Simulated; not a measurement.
# CrCoCl6, r2SCAN: a self-consistent calculation at fixed positions

Program: an electronic-structure code (development build), plane waves with its own PAW datasets. The cell is a known structure type with other elements put in, at an estimated volume. It was generated, and needn't be a real material.

## Input

Lengths are in Å, energies in eV and positions fractional. Keys for the starting density, mixing and convergence are left out.

```yaml
crystal:
  lattice:
    - [3.225937, 5.587484, 0.0]
    - [-3.225937, 5.587484, 0.0]
    - [0.0, -3.724989, 5.704237]
  atoms:
    - { symbol: Cr, position: [0.0, 0.0, 0.0] }
    - { symbol: Co, position: [0.5, 0.5, 0.5] }
    - { symbol: Cl, position: [0.22, 0.63, 0.775] }
    - { symbol: Cl, position: [0.925, 0.22, 0.775] }
    - { symbol: Cl, position: [0.63, 0.925, 0.775] }
    - { symbol: Cl, position: [0.78, 0.37, 0.225] }
    - { symbol: Cl, position: [0.075, 0.78, 0.225] }
    - { symbol: Cl, position: [0.37, 0.075, 0.225] }
kpoints:
  mp_grid: { grid: [4, 4, 3], shift: [0.5, 0.5, 0.0] }
magnetization:
  spin_polarized: false
scf:
  occupations: { method: cold, width: 0.2922 }
  lower_state_search: "off"
hamiltonian:
  pseudopotentials: { kind: paw }
  xc: r2scan
basis:
  ecutwfc: 500
```

## Result

- Free energy: -15018.7220 eV per cell, -1877.3402 eV per atom (its zero depends on the PAW datasets)
- Energy extrapolated to zero smearing: -15018.6553 eV per cell
- Valence electrons: 73
- k-points at the start of the run: 24
- Spin: not polarised

Electrons near each atom are the smooth valence density's integral over a sphere (radii in Å: Cr 1.40, Co 1.39, Cl 1.28). The spheres may overlap, only waves up to 11 Å⁻¹ are summed, and the values aren't ionic charges.

| Atom | Electrons |
|---|---|
| Cr 1 | 13.50 |
| Co 2 | 15.60 |
| Cl 3 | 6.16 |
| Cl 4 | 6.16 |
| Cl 5 | 6.16 |
| Cl 6 | 6.16 |
| Cl 7 | 6.16 |
| Cl 8 | 6.16 |

Long-wave Fourier components of the smooth valence density, as its integral over the cell times exp(-iG·r), in electrons:

| h k l | d, Å | Re | Im |
|---|---|---|---|
| 0 0 1 | 5.704 | 2.33 | 0.00 |
| 0 1 0 | 5.311 | 1.29 | 0.00 |
| 1 0 0 | 5.311 | 1.30 | 0.00 |
| 1 1 -1 | 5.311 | 1.29 | 0.00 |
| 0 1 -1 | 4.678 | 28.5 | 0.00 |
| 1 1 0 | 4.678 | 28.5 | 0.00 |
| 1 0 -1 | 4.678 | 28.5 | 0.00 |
| 0 1 1 | 3.397 | 21.8 | 0.00 |
| 1 0 1 | 3.397 | 21.8 | 0.00 |
| 1 1 -2 | 3.397 | 21.8 | 0.00 |
| 1 2 -1 | 3.226 | 11.8 | 0.00 |
| 1 -1 0 | 3.226 | 11.8 | 0.00 |
| 2 1 -1 | 3.226 | 11.8 | 0.00 |
| 0 1 -2 | 2.918 | -5.37 | 0.00 |

This state isn't known to be the ground state.
